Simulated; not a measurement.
# Mg8, PBE: a self-consistent calculation at fixed positions

Program: an electronic-structure code (development build), plane waves with its own PAW datasets. The cell is disordered. It was generated, and needn't be a real material.

## Input

Lengths are in Å, energies in eV and positions fractional. Keys for the starting density, mixing and convergence are left out.

```yaml
crystal:
  lattice:
    - [7.181165, 1.31963, -0.798262]
    - [0.705858, 5.847431, -0.960868]
    - [0.859356, 0.298227, 5.027015]
  atoms:
    - { symbol: Mg, position: [0.57417, 0.788135, 0.386462] }
    - { symbol: Mg, position: [0.558721, 0.298182, 0.215184] }
    - { symbol: Mg, position: [0.230409, 0.55605, 0.865904] }
    - { symbol: Mg, position: [0.36428, 0.98693, 0.926437] }
    - { symbol: Mg, position: [0.959015, 0.006357, 0.323865] }
    - { symbol: Mg, position: [0.809137, 0.843109, 0.834366] }
    - { symbol: Mg, position: [0.01293, 0.493601, 0.36404] }
    - { symbol: Mg, position: [0.954116, 0.266634, 0.848319] }
kpoints:
  mp_grid: { grid: [3, 3, 4], shift: [0.5, 0.5, 0.5] }
magnetization:
  spin_polarized: false
scf:
  occupations: { method: fermi_dirac }
  lower_state_search: "off"
hamiltonian:
  pseudopotentials: { kind: paw }
  xc: pbe
basis:
  ecutwfc: 420
```

## Result

- Free energy: -15388.6659 eV per cell, -1923.5832 eV per atom (its zero depends on the PAW datasets)
- Energy extrapolated to zero smearing: -15388.6080 eV per cell
- Valence electrons: 80
- k-points at the start of the run: 18
- Spin: not polarised

Electrons near each atom are the smooth valence density's integral over a sphere (radii in Å: Mg 1.40). The spheres may overlap, only waves up to 11 Å⁻¹ are summed, and the values aren't ionic charges.

| Atom | Electrons |
|---|---|
| Mg 1 | 8.83 |
| Mg 2 | 8.80 |
| Mg 3 | 8.82 |
| Mg 4 | 8.85 |
| Mg 5 | 8.88 |
| Mg 6 | 8.90 |
| Mg 7 | 8.89 |
| Mg 8 | 8.91 |

Long-wave Fourier components of the smooth valence density, as its integral over the cell times exp(-iG·r), in electrons:

| h k l | d, Å | Re | Im |
|---|---|---|---|
| 1 0 0 | 6.951 | 8.51 | 4.18 |
| 0 1 0 | 5.642 | 3.93 | 1.78 |
| 1 1 0 | 5.273 | -7.02 | 2.42 |
| 0 0 1 | 5.067 | 8.57 | -3.47 |
| 1 0 1 | 4.301 | 3.79 | -2.05 |
| 0 1 -1 | 3.990 | 8.06 | -6.98 |
| 1 0 -1 | 3.916 | -9.72 | -14.1 |
| 1 -1 0 | 3.828 | -3.59 | 13.5 |
| 1 1 -1 | 3.702 | 0.46 | 8.82 |
| 1 1 1 | 3.607 | 3.79 | -2.66 |
| 0 1 1 | 3.583 | -0.86 | -4.71 |
| 2 1 0 | 3.494 | 1.62 | 1.55 |
| 2 0 0 | 3.476 | 16.5 | 6.20 |
| 1 -1 1 | 3.260 | -13.9 | -6.30 |

This state isn't known to be the ground state.
